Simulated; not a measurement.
# Ti4Te4O12, PBE +U: a self-consistent calculation at fixed positions

Program: an electronic-structure code (development build), plane waves with its own PAW datasets. The cell is a known structure type with other elements put in, at an estimated volume. It was generated, and needn't be a real material.

## Input

Lengths are in Å, energies in eV and positions fractional. Keys for the starting density, mixing and convergence are left out.

```yaml
crystal:
  lattice:
    - [5.26113899, 0.0, 0.0]
    - [-2.63056899, 4.55628705, 0.0]
    - [-5.26113798, 3.03752403, 10.80012606]
  atoms:
    - { symbol: Ti, position: [0.0, 0.0, 0.0], spin: 1.0 }
    - { symbol: Ti, position: [0.0, 0.0, 0.5], spin: 1.0 }
    - { symbol: Ti, position: [0.5, 0.5, 0.25], spin: -1.0 }
    - { symbol: Ti, position: [0.5, 0.5, 0.75], spin: -1.0 }
    - { symbol: Te, position: [0.25, 0.75, 0.375], spin: 0.0 }
    - { symbol: Te, position: [0.25, 0.75, 0.875], spin: 0.0 }
    - { symbol: Te, position: [0.75, 0.25, 0.125], spin: 0.0 }
    - { symbol: Te, position: [0.75, 0.25, 0.625], spin: 0.0 }
    - { symbol: O, position: [0.94095, 0.75, 0.375], spin: 0.0 }
    - { symbol: O, position: [0.94095, 0.75, 0.875], spin: 0.0 }
    - { symbol: O, position: [0.25, 0.44095, 0.375], spin: 0.0 }
    - { symbol: O, position: [0.25, 0.44095, 0.875], spin: 0.0 }
    - { symbol: O, position: [0.55905, 0.05905, 0.375], spin: 0.0 }
    - { symbol: O, position: [0.55905, 0.05905, 0.875], spin: 0.0 }
    - { symbol: O, position: [0.05905, 0.25, 0.125], spin: 0.0 }
    - { symbol: O, position: [0.05905, 0.25, 0.625], spin: 0.0 }
    - { symbol: O, position: [0.75, 0.55905, 0.125], spin: 0.0 }
    - { symbol: O, position: [0.75, 0.55905, 0.625], spin: 0.0 }
    - { symbol: O, position: [0.44095, 0.94095, 0.125], spin: 0.0 }
    - { symbol: O, position: [0.44095, 0.94095, 0.625], spin: 0.0 }
kpoints:
  mp_grid: { grid: [4, 4, 2], shift: [0.0, 0.0, 0.5] }
magnetization:
  spin_polarized: true
scf:
  occupations: { method: fermi_dirac }
hamiltonian:
  pseudopotentials: { kind: paw }
  xc: pbe
  hubbard:
    projectors: all-electron-ortho-atomic
    sites: [{ species: Ti, l: d, u_eff: 4.03 }]
basis:
  ecutwfc: 420
```

## Result

- Free energy: -44684.4800 eV per cell, -2234.2240 eV per atom (its zero depends on the PAW datasets)
- Energy extrapolated to zero smearing: -44684.4243 eV per cell
- Valence electrons: 184
- k-points at the start of the run: 16 (the crystal's symmetry wasn't imposed)
- Spin: collinear
- Total spin moment of the cell: about 0.0 μB

Electrons near each atom are the smooth valence density's integral over a sphere (radii in Å: Ti 1.40, Te 1.40, O 0.95). The spheres may overlap, only waves up to 11 Å⁻¹ are summed, and the values aren't ionic charges. The spin moments are the program's own, from other spheres that don't overlap.

| Atom | Electrons | Spin moment, μB |
|---|---|---|
| Ti 1 | 10.77 | 1.48 |
| Ti 2 | 10.77 | 1.48 |
| Ti 3 | 10.77 | -1.48 |
| Ti 4 | 10.77 | -1.48 |
| Te 5 | 17.19 | 0.00 |
| Te 6 | 17.19 | 0.00 |
| Te 7 | 17.19 | 0.00 |
| Te 8 | 17.19 | 0.00 |
| O 9 | 6.02 | 0.00 |
| O 10 | 6.02 | 0.00 |
| O 11 | 6.02 | 0.00 |
| O 12 | 6.02 | 0.00 |
| O 13 | 6.02 | 0.00 |
| O 14 | 6.02 | 0.00 |
| O 15 | 6.02 | 0.00 |
| O 16 | 6.02 | 0.00 |
| O 17 | 6.02 | 0.00 |
| O 18 | 6.02 | 0.00 |
| O 19 | 6.02 | 0.00 |
| O 20 | 6.02 | 0.00 |

Long-wave Fourier components of the smooth valence density, as its integral over the cell times exp(-iG·r), in electrons:

| h k l | d, Å | Re | Im |
|---|---|---|---|
| 0 1 2 | 3.971 | -15.9 | 0.00 |
| 1 0 -2 | 3.971 | -15.9 | 0.00 |
| 1 -1 0 | 3.971 | -15.9 | 0.00 |
| 0 1 -2 | 3.027 | 71.6 | 0.00 |
| 1 0 2 | 3.027 | 71.6 | 0.00 |
| 1 -1 -4 | 3.027 | 71.6 | 0.00 |
| 0 0 4 | 2.700 | -56.3 | 0.00 |
| 1 1 0 | 2.631 | 35.4 | 0.00 |
| 1 -2 -2 | 2.631 | 35.4 | 0.00 |
| 2 -1 -2 | 2.631 | 35.4 | 0.00 |
| 1 1 -2 | 2.365 | 38.1 | 0.00 |
| 1 1 2 | 2.365 | -38.1 | 0.00 |
| 1 -2 0 | 2.365 | -38.1 | 0.00 |
| 1 -2 -4 | 2.365 | 38.1 | 0.00 |

This state isn't known to be the ground state.
